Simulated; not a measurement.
# La2FeAs2O2, PBE: a self-consistent calculation at fixed positions

Program: an electronic-structure code (development build), plane waves with its own PAW datasets. The cell is a crystal's, with a point defect. It was generated, and needn't be a real material.

## Input

Lengths are in Å, energies in eV and positions fractional. Keys for the starting density, mixing and convergence are left out.

```yaml
crystal:
  lattice:
    - [4.077375, -0.017729, -0.03232]
    - [-0.017729, 4.054121, 0.149143]
    - [-0.070007, 0.323058, 8.962242]
  atoms:
    - { symbol: La, position: [0.246948, 0.272031, 0.152588] }
    - { symbol: La, position: [0.728105, 0.777032, 0.828667] }
    - { symbol: Fe, position: [0.249945, 0.752526, 0.482859] }
    - { symbol: As, position: [0.270926, 0.226815, 0.637389] }
    - { symbol: As, position: [0.757443, 0.720749, 0.350502] }
    - { symbol: O, position: [0.78556, 0.296909, 0.057599] }
    - { symbol: O, position: [0.216739, 0.776271, 0.004654] }
kpoints:
  mp_grid: { grid: [5, 5, 2], shift: [0.0, 0.5, 0.0] }
magnetization:
  spin_polarized: false
scf:
  occupations: { method: fermi_dirac }
  lower_state_search: "off"
hamiltonian:
  pseudopotentials: { kind: paw }
  xc: pbe
basis:
  ecutwfc: 420
```

## Result

- Free energy: -27834.0111 eV per cell, -3976.2873 eV per atom (its zero depends on the PAW datasets)
- Energy extrapolated to zero smearing: -27833.9326 eV per cell
- Valence electrons: 80
- k-points at the start of the run: 26
- Spin: not polarised

Electrons near each atom are the smooth valence density's integral over a sphere (radii in Å: La 1.40, Fe 1.40, As 1.40, O 0.95). The spheres may overlap, only waves up to 11 Å⁻¹ are summed, and the values aren't ionic charges.

| Atom | Electrons |
|---|---|
| La 1 | 8.47 |
| La 2 | 8.09 |
| Fe 3 | 15.66 |
| As 4 | 14.03 |
| As 5 | 14.02 |
| O 6 | 5.70 |
| O 7 | 5.62 |

Long-wave Fourier components of the smooth valence density, as its integral over the cell times exp(-iG·r), in electrons:

| h k l | d, Å | Re | Im |
|---|---|---|---|
| 0 0 1 | 8.944 | -11.5 | -4.03 |
| 0 0 2 | 4.472 | 11.3 | -2.34 |
| 1 0 0 | 4.077 | 0.55 | -13.2 |
| 0 1 0 | 4.046 | -0.68 | 13.0 |
| 0 1 1 | 3.791 | 7.53 | -7.15 |
| 1 0 -1 | 3.731 | -6.26 | 15.0 |
| 1 0 1 | 3.688 | 11.2 | 9.47 |
| 0 1 -1 | 3.590 | -8.85 | -16.6 |
| 0 1 2 | 3.115 | -32.4 | 9.15 |
| 1 0 -2 | 3.036 | 23.7 | -15.1 |
| 1 0 2 | 2.990 | -19.2 | -13.9 |
| 0 0 3 | 2.981 | 6.07 | -7.40 |
| 0 1 -2 | 2.897 | 30.5 | 11.2 |
| 1 -1 0 | 2.883 | 6.50 | -5.31 |

This state isn't known to be the ground state.
